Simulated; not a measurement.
# BiO, r2SCAN: a self-consistent calculation at fixed positions

Program: an electronic-structure code (development build), plane waves with its own PAW datasets. The system is an isolated atom, molecule or cluster in a periodic box.

## Input

Lengths are in Å, energies in eV and positions fractional. Keys for the starting density, mixing and convergence are left out.

```yaml
crystal:
  lattice:
    - [10.868505, 0.0, 0.0]
    - [0.0, 12.406022, 0.0]
    - [0.0, 0.0, 11.776739]
  atoms:
    - { symbol: Bi, position: [0.584591, 0.879517, 0.710052] }
    - { symbol: O, position: [0.740895, 0.830122, 0.759747] }
kpoints:
  mp_grid: { grid: [1, 1, 1], shift: [0.0, 0.0, 0.0] }
magnetization:
  spin_polarized: false
scf:
  occupations: { method: cold, width: 0.0169 }
  lower_state_search: "off"
hamiltonian:
  pseudopotentials: { kind: paw }
  xc: r2scan
basis:
  ecutwfc: 500
```

## Result

- Free energy: -12975.1972 eV per cell, -6487.5986 eV per atom (its zero depends on the PAW datasets)
- Energy extrapolated to zero smearing: -12975.1938 eV per cell
- Valence electrons: 21
- k-points at the start of the run: 1
- Spin: not polarised

Electrons near each atom are the smooth valence density's integral over a sphere (radii in Å: Bi 1.40, O 0.95). The spheres may overlap, only waves up to 11 Å⁻¹ are summed, and the values aren't ionic charges.

| Atom | Electrons |
|---|---|
| Bi 1 | 12.95 |
| O 2 | 5.55 |

Long-wave Fourier components of the smooth valence density, as its integral over the cell times exp(-iG·r), in electrons:

| h k l | d, Å | Re | Im |
|---|---|---|---|
| 0 1 0 | 12.406 | 13.2 | 15.1 |
| 0 0 1 | 11.777 | -3.07 | 19.7 |
| 1 0 0 | 10.868 | -12.2 | 13.2 |
| 0 1 1 | 8.541 | -16.4 | 10.4 |
| 0 1 -1 | 8.541 | 12.0 | -14.3 |
| 1 1 0 | 8.175 | -18.4 | -0.33 |
| 1 -1 0 | 8.175 | 1.45 | 15.9 |
| 1 0 1 | 7.987 | -9.67 | -12.6 |
| 1 0 -1 | 7.987 | 15.3 | 10.0 |
| 1 1 1 | 6.716 | 2.92 | -16.4 |
| 1 1 -1 | 6.716 | 2.55 | 18.1 |
| 1 -1 1 | 6.716 | -13.6 | -1.24 |
| 1 -1 -1 | 6.716 | 16.1 | -4.41 |
| 0 2 0 | 6.203 | -2.42 | 17.3 |

This state isn't known to be the ground state.
